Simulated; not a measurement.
# PbSr3F, HSE06 with spin-orbit coupling: a self-consistent calculation at fixed positions

Program: an electronic-structure code (development build), plane waves with its own PAW datasets. The cell is a known structure type with other elements put in, at an estimated volume. It was generated, and needn't be a real material.

## Input

Lengths are in Å, energies in eV and positions fractional. Keys for the starting density, mixing and convergence are left out.

```yaml
crystal:
  lattice:
    - [5.257467, 0.0, 0.0]
    - [0.0, 5.257467, 0.0]
    - [0.0, 0.0, 5.257467]
  atoms:
    - { symbol: Pb, position: [0.5, 0.5, 0.5] }
    - { symbol: Sr, position: [0.5, 0.0, 0.0] }
    - { symbol: Sr, position: [0.0, 0.5, 0.0] }
    - { symbol: Sr, position: [0.0, 0.0, 0.5] }
    - { symbol: F, position: [0.0, 0.0, 0.0] }
kpoints:
  mp_grid: { grid: [2, 2, 2], shift: [0, 0, 0] }
magnetization:
  noncollinear: true
  spin_orbit: true
scf:
  occupations: { method: fermi_dirac }
hamiltonian:
  pseudopotentials: { kind: paw_fr }
  xc: hse06
basis:
  ecutwfc: 420
```

## Result

The hybrid ran on the mesh above. Its free energy and density were then corrected to a 4×4×4 mesh, by adding the change that a PBE run showed between the two meshes.

- Free energy: -23370.2913 eV per cell, -4674.0583 eV per atom (its zero depends on the PAW datasets)
- Valence electrons: 51
- k-points at the start of the run: 4
- Spin: spinor wavefunctions, with every site's spin moment under 0.01 μB

Electrons near each atom are the smooth valence density's integral over a sphere (radii in Å: Pb 1.40, Sr 1.40, F 0.96). The spheres may overlap, only waves up to 11 Å⁻¹ are summed, and the values aren't ionic charges.

| Atom | Electrons |
|---|---|
| Pb 1 | 12.11 |
| Sr 2 | 8.04 |
| Sr 3 | 8.04 |
| Sr 4 | 8.04 |
| F 5 | 6.75 |

Long-wave Fourier components of the smooth valence density, as its integral over the cell times exp(-iG·r), in electrons:

| h k l | d, Å | Re | Im |
|---|---|---|---|
| 0 0 1 | 5.258 | 2.27 | 0.00 |
| 0 1 0 | 5.258 | 2.27 | 0.00 |
| 1 0 0 | 5.258 | 2.27 | 0.00 |
| 0 1 1 | 3.718 | 9.38 | 0.00 |
| 0 1 -1 | 3.718 | 9.38 | 0.00 |
| 1 0 1 | 3.718 | 9.38 | 0.00 |
| 1 0 -1 | 3.718 | 9.38 | 0.00 |
| 1 1 0 | 3.718 | 9.38 | 0.00 |
| 1 -1 0 | 3.718 | 9.38 | 0.00 |
| 1 1 1 | 3.035 | -16.0 | 0.00 |
| 1 1 -1 | 3.035 | -16.0 | 0.00 |
| 1 -1 1 | 3.035 | -16.0 | 0.00 |
| 1 -1 -1 | 3.035 | -16.0 | 0.00 |
| 0 0 2 | 2.629 | 23.1 | 0.00 |

This state isn't known to be the ground state.
